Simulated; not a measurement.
# Cu2Sc2O4, r2SCAN +U: a self-consistent calculation at fixed positions

Program: an electronic-structure code (development build), plane waves with its own PAW datasets. The cell is strained, with displaced atoms. It was generated, and needn't be a real material.

## Input

Lengths are in Å, energies in eV and positions fractional. Keys for the starting density, mixing and convergence are left out.

```yaml
crystal:
  lattice:
    - [1.786844, 2.667318, 0.041771]
    - [-1.681278, 2.60637, -0.018118]
    - [0.212242, 0.048395, 11.398763]
  atoms:
    - { symbol: Cu, position: [0.33161, 0.343176, 0.256385] }
    - { symbol: Cu, position: [0.654469, 0.625431, 0.752055] }
    - { symbol: Sc, position: [0.013078, 0.99053, 0.999627] }
    - { symbol: Sc, position: [0.966414, 0.00189, 0.496912] }
    - { symbol: O, position: [0.329419, 0.337272, 0.092591] }
    - { symbol: O, position: [0.643699, 0.74225, 0.586392] }
    - { symbol: O, position: [0.406496, 0.30381, 0.420523] }
    - { symbol: O, position: [0.716887, 0.631408, 0.916751] }
kpoints:
  mp_grid: { grid: [6, 6, 2], shift: [0.5, 0.0, 0.0] }
magnetization:
  spin_polarized: false
scf:
  occupations: { method: gaussian, width: 0.0614 }
hamiltonian:
  pseudopotentials: { kind: paw }
  xc: r2scan
  hubbard: { projectors: atomic, sites: [{ species: Cu, l: d, u_eff: 2.23 }] }
basis:
  ecutwfc: 500
```

## Result

- Free energy: -19826.5921 eV per cell, -2478.3240 eV per atom (its zero depends on the PAW datasets)
- Energy extrapolated to zero smearing: -19826.5921 eV per cell
- Valence electrons: 84
- k-points at the start of the run: 36
- Spin: not polarised

Electrons near each atom are the smooth valence density's integral over a sphere (radii in Å: Cu 1.40, Sc 1.40, O 0.95). The spheres may overlap, only waves up to 11 Å⁻¹ are summed, and the values aren't ionic charges.

| Atom | Electrons |
|---|---|
| Cu 1 | 18.80 |
| Cu 2 | 18.68 |
| Sc 3 | 9.99 |
| Sc 4 | 10.39 |
| O 5 | 5.77 |
| O 6 | 5.80 |
| O 7 | 5.82 |
| O 8 | 5.80 |

Eigenvalues of the Hubbard occupation matrices (for one spin):

- Cu 1 3d: 0.91 1.00 1.00 1.00 1.00
- Cu 2 3d: 0.92 1.00 1.00 1.00 1.00

Long-wave Fourier components of the smooth valence density, as its integral over the cell times exp(-iG·r), in electrons:

| h k l | d, Å | Re | Im |
|---|---|---|---|
| 0 0 1 | 11.393 | -0.71 | -0.24 |
| 0 0 2 | 5.697 | -6.05 | 1.65 |
| 0 0 3 | 3.798 | 0.33 | -0.41 |
| 1 0 0 | 2.946 | -12.7 | 1.63 |
| 1 0 1 | 2.877 | -28.1 | -1.52 |
| 0 0 4 | 2.848 | 31.0 | -1.52 |
| 0 1 0 | 2.847 | -12.8 | -1.75 |
| 1 0 -1 | 2.829 | 34.5 | -1.31 |
| 0 1 -1 | 2.778 | 26.6 | 2.48 |
| 0 1 1 | 2.746 | -32.1 | -1.31 |
| 1 0 2 | 2.655 | 19.8 | 2.12 |
| 1 1 0 | 2.635 | -6.34 | 1.24 |
| 1 0 -2 | 2.581 | 22.3 | 2.21 |
| 0 1 -2 | 2.572 | 23.1 | 3.84 |

This state isn't known to be the ground state.
